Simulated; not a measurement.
# BaB6, r2SCAN: a self-consistent calculation at fixed positions

Program: an electronic-structure code (development build), plane waves with its own PAW datasets. The cell is a slab in vacuum. It was generated, and needn't be a real material.

## Input

Lengths are in Å, energies in eV and positions fractional. Keys for the starting density, mixing and convergence are left out.

```yaml
crystal:
  lattice:
    - [4.287354, 0.0, 0.0]
    - [-0.077202, -6.204826, 0.0]
    - [0.0, 0.0, 19.27716221]
  atoms:
    - { symbol: Ba, position: [0.006561, 0.928907, 0.44708257] }
    - { symbol: B, position: [0.524814, 0.047296, 0.5579274] }
    - { symbol: B, position: [0.525842, 0.763715, 0.55906373] }
    - { symbol: B, position: [0.530348, 0.275242, 0.49474325] }
    - { symbol: B, position: [0.493564, 0.548313, 0.4946579] }
    - { symbol: B, position: [0.239026, 0.416373, 0.45140672] }
    - { symbol: B, position: [0.799616, 0.437789, 0.44093627] }
kpoints:
  mp_grid: { grid: [4, 3, 1], shift: [0.5, 0.5, 0.0] }
magnetization:
  spin_polarized: false
scf:
  occupations: { method: fermi_dirac }
  lower_state_search: "off"
hamiltonian:
  pseudopotentials: { kind: paw }
  xc: r2scan
efield:
  axis: 3
  dipole_correction: true
basis:
  ecutwfc: 500
```

## Result

- Free energy: -6896.9394 eV per cell, -985.2771 eV per atom (its zero depends on the PAW datasets)
- Energy extrapolated to zero smearing: -6896.8820 eV per cell
- Valence electrons: 28
- k-points at the start of the run: 6
- Spin: not polarised

Electrons near each atom are the smooth valence density's integral over a sphere (radii in Å: Ba 1.40, B 1.15). The spheres may overlap, only waves up to 11 Å⁻¹ are summed, and the values aren't ionic charges.

| Atom | Electrons |
|---|---|
| Ba 1 | 7.36 |
| B 2 | 2.52 |
| B 3 | 2.53 |
| B 4 | 3.07 |
| B 5 | 3.29 |
| B 6 | 2.94 |
| B 7 | 2.66 |

Long-wave Fourier components of the smooth valence density, as its integral over the cell times exp(-iG·r), in electrons:

| h k l | d, Å | Re | Im |
|---|---|---|---|
| 0 0 1 | 19.277 | -26.1 | -3.09 |
| 0 0 2 | 9.639 | 21.0 | 5.47 |
| 0 0 3 | 6.426 | -14.2 | -6.72 |
| 0 1 0 | 6.205 | 1.82 | 0.90 |
| 0 1 1 | 5.906 | -1.96 | -0.26 |
| 0 1 -1 | 5.906 | -1.08 | -1.20 |
| 0 1 2 | 5.217 | 1.48 | -0.55 |
| 0 1 -2 | 5.217 | -0.03 | 1.06 |
| 0 0 4 | 4.819 | 7.46 | 6.77 |
| 0 1 3 | 4.463 | -0.57 | 1.31 |
| 0 1 -3 | 4.463 | 1.24 | -0.58 |
| 1 0 0 | 4.287 | -1.64 | 0.59 |
| 1 0 1 | 4.185 | 1.56 | -3.72 |
| 1 0 -1 | 4.185 | 1.91 | 2.69 |

This state isn't known to be the ground state.
